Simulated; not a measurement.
# TbSbGa2Sn, r2SCAN: a self-consistent calculation at fixed positions

Program: an electronic-structure code (development build), plane waves with its own PAW datasets. The cell is a crystal's, with a point defect. It was generated, and needn't be a real material.

## Input

Lengths are in Å, energies in eV and positions fractional. Keys for the starting density, mixing and convergence are left out.

```yaml
crystal:
  lattice:
    - [0.0575, 4.468694, 0.03021]
    - [4.539756, 0.0575, -0.014977]
    - [2.317024, 2.22599, -5.503056]
  atoms:
    - { symbol: Tb, position: [0.109665, 0.138358, 0.735891] }
    - { symbol: Sb, position: [0.515858, 0.511549, 0.973625] }
    - { symbol: Ga, position: [0.888094, 0.359301, 0.23464] }
    - { symbol: Ga, position: [0.376127, 0.865913, 0.229605] }
    - { symbol: Sn, position: [0.776851, 0.749615, 0.494971] }
kpoints:
  mp_grid: { grid: [4, 4, 3], shift: [0.0, 0.0, 0.5] }
magnetization:
  spin_polarized: false
scf:
  occupations: { method: methfessel_paxton, width: 0.0766 }
hamiltonian:
  pseudopotentials: { kind: paw }
  xc: r2scan
basis:
  ecutwfc: 500
```

## Result

- Free energy: -30069.3539 eV per cell, -6013.8708 eV per atom (its zero depends on the PAW datasets)
- Energy extrapolated to zero smearing: -30069.3565 eV per cell
- Valence electrons: 74
- k-points at the start of the run: 26
- Spin: not polarised

Electrons near each atom are the smooth valence density's integral over a sphere (radii in Å: Tb 1.40, Sb 1.40, Ga 1.40, Sn 1.40). The spheres may overlap, only waves up to 11 Å⁻¹ are summed, and the values aren't ionic charges.

| Atom | Electrons |
|---|---|
| Tb 1 | 16.73 |
| Sb 2 | 13.38 |
| Ga 3 | 12.18 |
| Ga 4 | 12.19 |
| Sn 5 | 12.55 |

Long-wave Fourier components of the smooth valence density, as its integral over the cell times exp(-iG·r), in electrons:

| h k l | d, Å | Re | Im |
|---|---|---|---|
| 0 0 1 | 5.510 | 1.84 | -5.26 |
| 0 1 1 | 4.207 | -0.78 | -1.39 |
| 0 1 0 | 4.186 | -1.65 | 0.02 |
| 1 0 0 | 4.160 | 2.17 | 1.70 |
| 1 0 1 | 4.121 | -5.20 | -0.09 |
| 1 1 1 | 3.225 | 11.4 | -2.73 |
| 1 -1 0 | 3.144 | 10.8 | 2.76 |
| 0 1 2 | 2.865 | -17.2 | 12.7 |
| 1 0 -1 | 2.857 | -17.3 | -13.2 |
| 0 1 -1 | 2.846 | -17.1 | -11.7 |
| 1 0 2 | 2.819 | -18.0 | 11.8 |
| 1 1 0 | 2.789 | 1.42 | -28.5 |
| 1 1 2 | 2.777 | -5.85 | 29.6 |
| 0 0 2 | 2.755 | -12.2 | -2.59 |

This state isn't known to be the ground state.
